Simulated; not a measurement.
# Ba2Fe2Br6, PBE: a self-consistent calculation at fixed positions

Program: an electronic-structure code (development build), plane waves with its own PAW datasets. The cell is disordered. It was generated, and needn't be a real material.

## Input

Lengths are in Å, energies in eV and positions fractional. Keys for the starting density, mixing and convergence are left out.

```yaml
crystal:
  lattice:
    - [6.979835, -0.686359, -0.054065]
    - [0.18429, 6.87333, -0.781002]
    - [-0.197288, 0.520772, 5.628131]
  atoms:
    - { symbol: Ba, position: [0.683285, 0.475785, 0.927914] }
    - { symbol: Ba, position: [0.002647, 0.049679, 0.763425] }
    - { symbol: Fe, position: [0.290868, 0.785515, 0.197763] }
    - { symbol: Fe, position: [0.561246, 0.065344, 0.501808] }
    - { symbol: Br, position: [0.239891, 0.393457, 0.089515] }
    - { symbol: Br, position: [0.587996, 0.010683, 0.018723] }
    - { symbol: Br, position: [0.903277, 0.829216, 0.250592] }
    - { symbol: Br, position: [0.013208, 0.559726, 0.545373] }
    - { symbol: Br, position: [0.348684, 0.756211, 0.684539] }
    - { symbol: Br, position: [0.321957, 0.359658, 0.551488] }
kpoints:
  mp_grid: { grid: [3, 3, 3], shift: [0.5, 0.0, 0.0] }
magnetization:
  spin_polarized: false
scf:
  occupations: { method: gaussian, width: 0.2551 }
  lower_state_search: "off"
hamiltonian:
  pseudopotentials: { kind: paw }
  xc: pbe
total_charge: -1
basis:
  ecutwfc: 420
```

## Result

- Free energy: -37550.9555 eV per cell, -3755.0956 eV per atom (its zero depends on the PAW datasets)
- Energy extrapolated to zero smearing: -37550.6199 eV per cell
- Valence electrons: 95
- k-points at the start of the run: 14
- Spin: not polarised

Electrons near each atom are the smooth valence density's integral over a sphere (radii in Å: Ba 1.40, Fe 1.40, Br 1.40). The spheres may overlap, only waves up to 11 Å⁻¹ are summed, and the values aren't ionic charges.

| Atom | Electrons |
|---|---|
| Ba 1 | 7.37 |
| Ba 2 | 7.40 |
| Fe 3 | 15.13 |
| Fe 4 | 15.14 |
| Br 5 | 6.18 |
| Br 6 | 6.15 |
| Br 7 | 6.22 |
| Br 8 | 6.27 |
| Br 9 | 6.19 |
| Br 10 | 6.24 |

Long-wave Fourier components of the smooth valence density, as its integral over the cell times exp(-iG·r), in electrons:

| h k l | d, Å | Re | Im |
|---|---|---|---|
| 1 0 0 | 6.987 | -12.9 | -12.0 |
| 0 1 0 | 6.901 | 11.7 | 9.56 |
| 0 0 1 | 5.646 | -5.57 | -4.12 |
| 1 -1 0 | 5.094 | -21.4 | 2.60 |
| 1 1 0 | 4.744 | 1.12 | 11.6 |
| 1 0 -1 | 4.510 | 13.9 | -2.78 |
| 0 1 -1 | 4.426 | -21.3 | 8.54 |
| 0 1 1 | 4.316 | 6.00 | 3.30 |
| 1 0 1 | 4.282 | -4.48 | 1.79 |
| 1 -1 -1 | 3.820 | 10.9 | -9.25 |
| 1 -1 1 | 3.745 | 9.29 | 10.1 |
| 1 1 -1 | 3.732 | 9.61 | -12.3 |
| 1 1 1 | 3.540 | 16.6 | -15.4 |
| 2 0 0 | 3.493 | -0.99 | -0.36 |

This state isn't known to be the ground state.
